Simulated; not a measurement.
# LaO6N2, BLYP: a self-consistent calculation at fixed positions

Program: an electronic-structure code (development build), plane waves with its own PAW datasets. The cell is a crystal's, with a point defect. It was generated, and needn't be a real material.

## Input

Lengths are in Å, energies in eV and positions fractional. Keys for the starting density, mixing and convergence are left out.

```yaml
crystal:
  lattice:
    - [5.367001, 3.159585, 1.377653]
    - [-5.342179, 3.104577, 1.404641]
    - [-0.035227, -6.247436, 1.353575]
  atoms:
    - { symbol: La, position: [0.260734, 0.26577, 0.260125] }
    - { symbol: O, position: [0.574985, 0.156131, 0.154257] }
    - { symbol: O, position: [0.154255, 0.560459, 0.140596] }
    - { symbol: O, position: [0.134286, 0.131768, 0.550048] }
    - { symbol: O, position: [0.629926, 0.877979, 0.885668] }
    - { symbol: O, position: [0.851922, 0.596581, 0.844621] }
    - { symbol: O, position: [0.869049, 0.875736, 0.608764] }
    - { symbol: "N", position: [0.879248, 0.419823, 0.882203] }
    - { symbol: "N", position: [0.892267, 0.893737, 0.419892] }
kpoints:
  mp_grid: { grid: [5, 5, 5], shift: [0.0, 0.5, 0.0] }
magnetization:
  spin_polarized: false
scf:
  occupations: { method: fermi_dirac }
  lower_state_search: "off"
hamiltonian:
  pseudopotentials: { kind: paw }
  xc: blyp
basis:
  ecutwfc: 420
```

## Result

- Free energy: -10445.6534 eV per cell, -1160.6282 eV per atom (its zero depends on the PAW datasets)
- Energy extrapolated to zero smearing: -10445.5174 eV per cell
- Valence electrons: 57
- k-points at the start of the run: 63
- Spin: not polarised

Electrons near each atom are the smooth valence density's integral over a sphere (radii in Å: La 1.40, O 0.95, N 1.02). The spheres may overlap, only waves up to 11 Å⁻¹ are summed, and the values aren't ionic charges.

| Atom | Electrons |
|---|---|
| La 1 | 8.07 |
| O 2 | 5.22 |
| O 3 | 6.01 |
| O 4 | 6.31 |
| O 5 | 5.34 |
| O 6 | 5.88 |
| O 7 | 5.86 |
| N 8 | 5.92 |
| N 9 | 6.42 |

Long-wave Fourier components of the smooth valence density, as its integral over the cell times exp(-iG·r), in electrons:

| h k l | d, Å | Re | Im |
|---|---|---|---|
| 1 0 -1 | 5.424 | 8.34 | -1.21 |
| 0 1 -1 | 5.376 | 0.32 | 0.25 |
| 1 -1 0 | 5.354 | 8.94 | -0.19 |
| 0 1 0 | 3.788 | 3.72 | -1.08 |
| 1 0 0 | 3.781 | 9.29 | 5.20 |
| 0 0 1 | 3.773 | 3.13 | -0.60 |
| 1 1 -2 | 3.126 | -6.19 | 3.36 |
| 1 1 -1 | 3.114 | -17.5 | 2.42 |
| 2 -1 -1 | 3.114 | -11.9 | -1.32 |
| 1 -1 -1 | 3.097 | -18.7 | -1.67 |
| 1 -2 1 | 3.086 | -6.65 | 2.76 |
| 1 -1 1 | 3.071 | -15.6 | 2.71 |
| 2 0 -2 | 2.712 | 13.0 | 0.03 |
| 2 0 -1 | 2.696 | 7.55 | -5.55 |

This state isn't known to be the ground state.
